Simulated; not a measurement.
# Zn2O2Cd, a composed functional: a self-consistent calculation at fixed positions

Program: an electronic-structure code (development build), plane waves with its own PAW datasets. The cell is a crystal's, with a point defect. It was generated, and needn't be a real material.

## Input

Lengths are in Å, energies in eV and positions fractional. Keys for the starting density, mixing and convergence are left out.

```yaml
crystal:
  lattice:
    - [3.791048, -0.00167, 0.027339]
    - [-1.89697, 3.296051, 0.002468]
    - [0.043763, 0.029828, 6.041281]
  atoms:
    - { symbol: Zn, position: [0.249184, 0.611229, 0.99349] }
    - { symbol: Zn, position: [0.632533, 0.28893, 0.475151] }
    - { symbol: O, position: [0.259601, 0.587737, 0.381525] }
    - { symbol: O, position: [0.706432, 0.323627, 0.88326] }
    - { symbol: Cd, position: [0.024164, 0.033764, 0.759961] }
kpoints:
  mp_grid: { grid: [6, 6, 3], shift: [0.0, 0.5, 0.0] }
magnetization:
  spin_polarized: false
scf:
  occupations: { method: fermi_dirac, width: 0.1139 }
  lower_state_search: "off"
hamiltonian:
  pseudopotentials: { kind: paw }
  xc: { exchange: r2scan, correlation: pbe }
basis:
  ecutwfc: 500
```

## Result

- Free energy: -16051.5616 eV per cell, -3210.3123 eV per atom (its zero depends on the PAW datasets)
- Energy extrapolated to zero smearing: -16051.5360 eV per cell
- Valence electrons: 56
- k-points at the start of the run: 54
- Spin: not polarised

Electrons near each atom are the smooth valence density's integral over a sphere (radii in Å: Zn 1.40, O 0.95, Cd 1.40). The spheres may overlap, only waves up to 11 Å⁻¹ are summed, and the values aren't ionic charges.

| Atom | Electrons |
|---|---|
| Zn 1 | 11.43 |
| Zn 2 | 11.06 |
| O 3 | 5.51 |
| O 4 | 5.66 |
| Cd 5 | 18.96 |

Long-wave Fourier components of the smooth valence density, as its integral over the cell times exp(-iG·r), in electrons:

| h k l | d, Å | Re | Im |
|---|---|---|---|
| 0 0 1 | 6.041 | 1.22 | 16.5 |
| 0 1 0 | 3.295 | -1.11 | -7.62 |
| 1 -1 0 | 3.287 | -2.12 | 1.26 |
| 1 0 0 | 3.284 | 6.60 | -4.72 |
| 0 0 2 | 3.020 | 3.84 | 14.0 |
| 1 0 1 | 2.907 | 3.17 | 5.20 |
| 0 1 1 | 2.905 | 3.25 | 22.5 |
| 1 -1 1 | 2.897 | 1.63 | 20.8 |
| 0 1 -1 | 2.881 | -7.73 | -5.62 |
| 1 -1 -1 | 2.878 | -3.38 | -4.65 |
| 1 0 -1 | 2.865 | 8.07 | -21.0 |
| 1 0 2 | 2.243 | -15.6 | -1.60 |
| 0 1 2 | 2.237 | -14.4 | -4.13 |
| 1 -1 2 | 2.233 | -18.6 | -5.25 |

This state isn't known to be the ground state.
